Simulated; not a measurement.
# CoRh8Tm2, PBE: a self-consistent calculation at fixed positions

Program: an electronic-structure code (development build), plane waves with its own PAW datasets. The cell is a known structure type with other elements put in, at an estimated volume. It was generated, and needn't be a real material.

## Input

Lengths are in Å, energies in eV and positions fractional. Keys for the starting density, mixing and convergence are left out.

```yaml
crystal:
  lattice:
    - [3.891716, 0.0, 0.0]
    - [0.0, 3.891716, 0.0]
    - [0.0, 0.0, 10.191271]
  atoms:
    - { symbol: Co, position: [0.0, 0.0, 0.0] }
    - { symbol: Rh, position: [0.0, 0.5, 0.1085] }
    - { symbol: Rh, position: [0.5, 0.0, 0.1085] }
    - { symbol: Rh, position: [0.0, 0.5, 0.8915] }
    - { symbol: Rh, position: [0.5, 0.0, 0.8915] }
    - { symbol: Rh, position: [0.5, 0.5, 0.283] }
    - { symbol: Rh, position: [0.5, 0.5, 0.717] }
    - { symbol: Tm, position: [0.0, 0.0, 0.315] }
    - { symbol: Tm, position: [0.0, 0.0, 0.685] }
    - { symbol: Rh, position: [0.0, 0.5, 0.5] }
    - { symbol: Rh, position: [0.5, 0.0, 0.5] }
kpoints:
  mp_grid: { grid: [5, 5, 2], shift: [0.0, 0.0, 0.5] }
magnetization:
  spin_polarized: false
scf:
  occupations: { method: gaussian, width: 0.1535 }
  lower_state_search: "off"
hamiltonian:
  pseudopotentials: { kind: paw }
  xc: pbe
basis:
  ecutwfc: 420
```

## Result

- Free energy: -82168.1622 eV per cell, -7469.8329 eV per atom (its zero depends on the PAW datasets)
- Energy extrapolated to zero smearing: -82167.9558 eV per cell
- Valence electrons: 199
- k-points at the start of the run: 6
- Spin: not polarised

Electrons near each atom are the smooth valence density's integral over a sphere (radii in Å: Co 1.39, Rh 1.40, Tm 1.40). The spheres may overlap, only waves up to 11 Å⁻¹ are summed, and the values aren't ionic charges.

| Atom | Electrons |
|---|---|
| Co 1 | 18.70 |
| Rh 2 | 16.92 |
| Rh 3 | 16.92 |
| Rh 4 | 16.92 |
| Rh 5 | 16.92 |
| Rh 6 | 16.43 |
| Rh 7 | 16.43 |
| Tm 8 | 21.41 |
| Tm 9 | 21.41 |
| Rh 10 | 16.42 |
| Rh 11 | 16.42 |

Long-wave Fourier components of the smooth valence density, as its integral over the cell times exp(-iG·r), in electrons:

| h k l | d, Å | Re | Im |
|---|---|---|---|
| 0 0 1 | 10.191 | 10.2 | 0.00 |
| 0 0 2 | 5.096 | 2.37 | 0.00 |
| 0 1 0 | 3.892 | 24.4 | 0.00 |
| 1 0 0 | 3.892 | 24.4 | 0.00 |
| 0 1 1 | 3.636 | 4.93 | 0.00 |
| 0 1 -1 | 3.636 | 4.93 | 0.00 |
| 1 0 1 | 3.636 | 4.93 | 0.00 |
| 1 0 -1 | 3.636 | 4.93 | 0.00 |
| 0 0 3 | 3.397 | 13.9 | 0.00 |
| 0 1 2 | 3.093 | 10.9 | 0.00 |
| 0 1 -2 | 3.093 | 10.9 | 0.00 |
| 1 0 2 | 3.093 | 10.9 | 0.00 |
| 1 0 -2 | 3.093 | 10.9 | 0.00 |
| 1 1 0 | 2.752 | 2.38 | 0.00 |

This state isn't known to be the ground state.
